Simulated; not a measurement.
# Cs4In2Ag2Br12, a composed functional: a self-consistent calculation at fixed positions

Program: an electronic-structure code (development build), plane waves with its own PAW datasets. The cell is disordered. It was generated, and needn't be a real material.

## Input

Lengths are in Å, energies in eV and positions fractional. Keys for the starting density, mixing and convergence are left out.

```yaml
crystal:
  lattice:
    - [9.838586, 0.777973, 0.132612]
    - [0.512065, 8.106412, 0.262615]
    - [-0.734551, 0.550083, 8.831083]
  atoms:
    - { symbol: Cs, position: [0.266682, 0.710382, 0.974154] }
    - { symbol: Cs, position: [0.843556, 0.789682, 0.626186] }
    - { symbol: Cs, position: [0.601046, 0.296288, 0.382261] }
    - { symbol: Cs, position: [0.492139, 0.192842, 0.887189] }
    - { symbol: In, position: [0.908025, 0.507711, 0.325342] }
    - { symbol: In, position: [0.877977, 0.317401, 0.705932] }
    - { symbol: Ag, position: [0.050476, 0.830271, 0.291412] }
    - { symbol: Ag, position: [0.834841, 0.257655, 0.064026] }
    - { symbol: Br, position: [0.129624, 0.328155, 0.898846] }
    - { symbol: Br, position: [0.254355, 0.850121, 0.537013] }
    - { symbol: Br, position: [0.158309, 0.348521, 0.21013] }
    - { symbol: Br, position: [0.754312, 0.929788, 0.228703] }
    - { symbol: Br, position: [0.54883, 0.755193, 0.329138] }
    - { symbol: Br, position: [0.302794, 0.02525, 0.230956] }
    - { symbol: Br, position: [0.28821, 0.572258, 0.369535] }
    - { symbol: Br, position: [0.937423, 0.5744, 0.999865] }
    - { symbol: Br, position: [0.920938, 0.920045, 0.986581] }
    - { symbol: Br, position: [0.168081, 0.525344, 0.637912] }
    - { symbol: Br, position: [0.49936, 0.812545, 0.706465] }
    - { symbol: Br, position: [0.035727, 0.113242, 0.499907] }
kpoints:
  mp_grid: { grid: [2, 3, 2], shift: [0.5, 0.0, 0.0] }
magnetization:
  spin_polarized: false
scf:
  occupations: { method: cold, width: 0.0205 }
  lower_state_search: "off"
hamiltonian:
  pseudopotentials: { kind: paw }
  xc:
    exchange: { pbe: { weight: 1.0, kappa: 1.038, mu: 0.2225 } }
    correlation: { pbe: { weight: 1.0, beta: 0.0433 } }
basis:
  ecutwfc: 420
```

## Result

- Free energy: -82755.3358 eV per cell, -4137.7668 eV per atom (its zero depends on the PAW datasets)
- Energy extrapolated to zero smearing: -82755.3351 eV per cell
- Valence electrons: 184
- k-points at the start of the run: 6
- Spin: not polarised

Electrons near each atom are the smooth valence density's integral over a sphere (radii in Å: Cs 1.40, In 1.40, Ag 1.40, Br 1.40). The spheres may overlap, only waves up to 11 Å⁻¹ are summed, and the values aren't ionic charges.

| Atom | Electrons |
|---|---|
| Cs 1 | 6.70 |
| Cs 2 | 6.71 |
| Cs 3 | 6.69 |
| Cs 4 | 6.68 |
| In 5 | 11.29 |
| In 6 | 11.27 |
| Ag 7 | 17.84 |
| Ag 8 | 17.85 |
| Br 9 | 6.07 |
| Br 10 | 6.04 |
| Br 11 | 6.04 |
| Br 12 | 6.04 |
| Br 13 | 5.98 |
| Br 14 | 6.02 |
| Br 15 | 6.03 |
| Br 16 | 6.11 |
| Br 17 | 6.09 |
| Br 18 | 6.02 |
| Br 19 | 6.07 |
| Br 20 | 6.03 |

Long-wave Fourier components of the smooth valence density, as its integral over the cell times exp(-iG·r), in electrons:

| h k l | d, Å | Re | Im |
|---|---|---|---|
| 1 0 0 | 9.741 | 47.6 | 5.87 |
| 0 0 1 | 8.817 | 0.75 | -29.3 |
| 0 1 0 | 8.005 | -3.79 | 1.91 |
| 1 0 -1 | 6.806 | 5.95 | 24.0 |
| 1 1 0 | 6.691 | 12.2 | -2.95 |
| 1 0 1 | 6.297 | 4.07 | -3.97 |
| 0 1 1 | 6.242 | 12.7 | -27.1 |
| 1 -1 0 | 5.778 | -32.2 | 2.62 |
| 0 1 -1 | 5.654 | -10.6 | -16.5 |
| 1 1 1 | 5.407 | 9.43 | -6.36 |
| 1 1 -1 | 5.256 | -8.01 | 10.8 |
| 1 -1 -1 | 5.117 | 7.51 | 11.3 |
| 2 0 0 | 4.870 | 5.65 | 20.4 |
| 1 -1 1 | 4.591 | -28.1 | 4.44 |

This state isn't known to be the ground state.
